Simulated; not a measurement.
# Pd2F4, r2SCAN with spin-orbit coupling: a self-consistent calculation at fixed positions

Program: an electronic-structure code (development build), plane waves with its own PAW datasets. The cell matches entry 2310524 of the Crystallography Open Database, at 1.001 times its volume per atom.

## Input

Lengths are in Å, energies in eV and positions fractional. Keys for the starting density, mixing and convergence are left out.

```yaml
crystal:
  lattice:
    - [4.957314, 0.0, 0.0]
    - [0.0, 4.957314, 0.0]
    - [0.0, 0.0, 3.389899]
  atoms:
    - { symbol: Pd, position: [0.0, 0.0, 0.0], spin: 1, spin_axis: [0.26803, 0.61686, 0.74003] }
    - { symbol: Pd, position: [0.5, 0.5, 0.5], spin: 1, spin_axis: [0.26803, 0.61686, 0.74003] }
    - { symbol: F, position: [0.31, 0.31, 0.0] }
    - { symbol: F, position: [0.19, 0.81, 0.5] }
    - { symbol: F, position: [0.69, 0.69, 0.0] }
    - { symbol: F, position: [0.81, 0.19, 0.5] }
kpoints:
  mp_grid: { grid: [4, 4, 5], shift: [0.0, 0.0, 0.0] }
magnetization:
  noncollinear: true
  spin_orbit: true
scf:
  occupations: { method: fermi_dirac }
hamiltonian:
  pseudopotentials: { kind: paw_fr }
  xc: r2scan
basis:
  ecutwfc: 500
```

## Result

- Free energy: -17192.6404 eV per cell, -2865.4401 eV per atom (its zero depends on the PAW datasets)
- Energy extrapolated to zero smearing: -17192.6402 eV per cell
- Valence electrons: 64
- k-points at the start of the run: 42
- Spin: spinor wavefunctions
- Total spin moment of the cell: about (0.0, 0.0, 0.0) μB

Electrons near each atom are the smooth valence density's integral over a sphere (radii in Å: Pd 1.40, F 0.96). The spheres may overlap, only waves up to 11 Å⁻¹ are summed, and the values aren't ionic charges. The spin moments are the program's own, under a smooth weight round each atom that overlaps its neighbours', so an atom can show some of a neighbour's spin and they needn't add up to the total.

| Atom | Electrons | Spin moment (x, y, z), μB |
|---|---|---|
| Pd 1 | 16.92 | 0.36, 0.82, 0.98 |
| Pd 2 | 16.92 | -0.36, -0.82, -0.98 |
| F 3 | 6.72 | -0.03, -0.07, -0.08 |
| F 4 | 6.72 | 0.03, 0.07, 0.08 |
| F 5 | 6.72 | -0.03, -0.07, -0.08 |
| F 6 | 6.72 | 0.03, 0.07, 0.08 |

Long-wave Fourier components of the smooth valence density, as its integral over the cell times exp(-iG·r), in electrons:

| h k l | d, Å | Re | Im |
|---|---|---|---|
| 1 1 0 | 3.505 | 28.6 | 0.00 |
| 1 -1 0 | 3.505 | 28.6 | 0.00 |
| 0 1 1 | 2.798 | 14.1 | 0.00 |
| 0 1 -1 | 2.798 | 14.1 | 0.00 |
| 1 0 1 | 2.798 | 14.1 | 0.00 |
| 1 0 -1 | 2.798 | 14.1 | 0.00 |
| 0 2 0 | 2.479 | 5.39 | 0.00 |
| 2 0 0 | 2.479 | 5.39 | 0.00 |
| 1 1 1 | 2.437 | -16.5 | 0.00 |
| 1 1 -1 | 2.437 | -16.5 | 0.00 |
| 1 -1 1 | 2.437 | 16.5 | 0.00 |
| 1 -1 -1 | 2.437 | 16.5 | 0.00 |
| 1 2 0 | 2.217 | 11.3 | 0.00 |
| 1 -2 0 | 2.217 | -11.3 | 0.00 |

This state isn't known to be the ground state.
